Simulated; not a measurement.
# LaBi2O4I, r2SCAN: a self-consistent calculation at fixed positions

Program: an electronic-structure code (development build), plane waves with its own PAW datasets. The cell is a slab in vacuum. It was generated, and needn't be a real material.

## Input

Lengths are in Å, energies in eV and positions fractional. Keys for the starting density, mixing and convergence are left out.

```yaml
crystal:
  lattice:
    - [4.04452, 0.0, 0.0]
    - [0.02703, 4.000993, 0.0]
    - [0.0, 0.0, 18.09175]
  atoms:
    - { symbol: La, position: [0.019842, 0.973403, 0.324432] }
    - { symbol: Bi, position: [0.486452, 0.504041, 0.189696] }
    - { symbol: Bi, position: [0.601805, 0.473332, 0.462321] }
    - { symbol: O, position: [0.462711, 0.935379, 0.243844] }
    - { symbol: O, position: [0.001408, 0.469965, 0.252028] }
    - { symbol: O, position: [0.53384, 0.014367, 0.407858] }
    - { symbol: O, position: [0.033774, 0.415185, 0.415999] }
    - { symbol: I, position: [0.024083, 0.060194, 0.060806] }
kpoints:
  mp_grid: { grid: [5, 5, 1], shift: [0.0, 0.5, 0.0] }
magnetization:
  spin_polarized: false
scf:
  occupations: { method: fermi_dirac }
  lower_state_search: "off"
hamiltonian:
  pseudopotentials: { kind: paw }
  xc: r2scan
basis:
  ecutwfc: 500
```

## Result

- Free energy: -40892.7923 eV per cell, -5111.5990 eV per atom (its zero depends on the PAW datasets)
- Energy extrapolated to zero smearing: -40892.7633 eV per cell
- Valence electrons: 82
- k-points at the start of the run: 13
- Spin: not polarised

Electrons near each atom are the smooth valence density's integral over a sphere (radii in Å: La 1.40, Bi 1.40, O 0.95, I 1.40). The spheres may overlap, only waves up to 11 Å⁻¹ are summed, and the values aren't ionic charges.

| Atom | Electrons |
|---|---|
| La 1 | 8.28 |
| Bi 2 | 12.76 |
| Bi 3 | 12.96 |
| O 4 | 5.80 |
| O 5 | 5.72 |
| O 6 | 5.72 |
| O 7 | 5.78 |
| I 8 | 15.04 |

Long-wave Fourier components of the smooth valence density, as the integral over the cell of the density times exp(-iG·r), in electrons:

| h k l | d, Å | Re | Im |
|---|---|---|---|
| 0 0 1 | 18.092 | -7.95 | -51.0 |
| 0 0 2 | 9.046 | 1.63 | 3.77 |
| 0 0 3 | 6.031 | -5.76 | -14.9 |
| 0 0 4 | 4.523 | 9.79 | 9.06 |
| 1 0 0 | 4.044 | 0.48 | 1.21 |
| 0 1 0 | 4.001 | -1.95 | -7.07 |
| 1 0 1 | 3.947 | 10.4 | -6.24 |
| 1 0 -1 | 3.947 | 14.3 | -8.61 |
| 0 1 1 | 3.907 | 12.1 | 1.38 |
| 0 1 -1 | 3.907 | 15.1 | -1.89 |
| 1 0 2 | 3.692 | 1.55 | 5.42 |
| 1 0 -2 | 3.692 | 9.36 | 6.15 |
| 0 1 2 | 3.659 | 3.25 | -8.30 |
| 0 1 -2 | 3.659 | 3.48 | -7.03 |

This state isn't known to be the ground state.
